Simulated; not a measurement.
# Mg4Pt2Si2, r2SCAN with spin-orbit coupling: a self-consistent calculation at fixed positions

Program: an electronic-structure code (development build), plane waves with its own PAW datasets. The cell is strained, with displaced atoms. It was generated, and needn't be a real material.

## Input

Lengths are in Å, energies in eV and positions fractional. Keys for the starting density, mixing and convergence are left out.

```yaml
crystal:
  lattice:
    - [2.158442, 3.826163, 0.136673]
    - [-2.104831, 3.795211, 0.059521]
    - [0.15492, 0.227451, 8.811338]
  atoms:
    - { symbol: Mg, position: [0.384721, 0.336608, 0.576258] }
    - { symbol: Mg, position: [0.66633, 0.633709, 0.106971] }
    - { symbol: Mg, position: [0.357796, 0.367956, 0.920789] }
    - { symbol: Mg, position: [0.700056, 0.618195, 0.427484] }
    - { symbol: Pt, position: [0.280023, 0.316777, 0.242442] }
    - { symbol: Pt, position: [0.649719, 0.65042, 0.760023] }
    - { symbol: Si, position: [0.005576, 0.036096, 0.241304] }
    - { symbol: Si, position: [0.05614, 0.986622, 0.745117] }
kpoints:
  mp_grid: { grid: [5, 5, 2], shift: [0.5, 0.0, 0.0] }
magnetization:
  noncollinear: true
  spin_orbit: true
scf:
  occupations: { method: fermi_dirac }
hamiltonian:
  pseudopotentials: { kind: paw_fr }
  xc: r2scan
basis:
  ecutwfc: 500
```

## Result

- Free energy: -34010.2213 eV per cell, -4251.2777 eV per atom (its zero depends on the PAW datasets)
- Energy extrapolated to zero smearing: -34010.1966 eV per cell
- Valence electrons: 84
- k-points at the start of the run: 26
- Spin: spinor wavefunctions, with every site's spin moment under 0.01 μB

Electrons near each atom are the smooth valence density's integral over a sphere (radii in Å: Mg 1.40, Pt 1.40, Si 1.40). The spheres may overlap, only waves up to 11 Å⁻¹ are summed, and the values aren't ionic charges.

| Atom | Electrons |
|---|---|
| Mg 1 | 8.99 |
| Mg 2 | 9.17 |
| Mg 3 | 9.04 |
| Mg 4 | 9.04 |
| Pt 5 | 17.33 |
| Pt 6 | 17.24 |
| Si 7 | 3.82 |
| Si 8 | 3.57 |

Long-wave Fourier components of the smooth valence density, as the integral over the cell of the density times exp(-iG·r), in electrons:

| h k l | d, Å | Re | Im |
|---|---|---|---|
| 0 0 1 | 8.798 | 0.80 | -1.17 |
| 0 0 2 | 4.399 | -16.6 | -1.28 |
| 1 1 0 | 3.807 | -19.6 | -5.10 |
| 1 0 0 | 3.739 | -23.6 | -0.02 |
| 0 1 0 | 3.698 | -29.5 | -2.91 |
| 1 1 1 | 3.561 | 4.89 | 8.22 |
| 1 0 1 | 3.513 | -9.89 | -8.66 |
| 1 1 -1 | 3.430 | -3.59 | -7.90 |
| 0 1 -1 | 3.416 | 9.50 | 1.52 |
| 0 1 1 | 3.402 | -10.7 | -0.08 |
| 1 0 -1 | 3.374 | 8.29 | 4.50 |
| 1 1 2 | 2.954 | 6.72 | 7.15 |
| 0 0 3 | 2.933 | -8.46 | 0.83 |
| 1 0 2 | 2.931 | -1.85 | 3.63 |

This state isn't known to be the ground state.
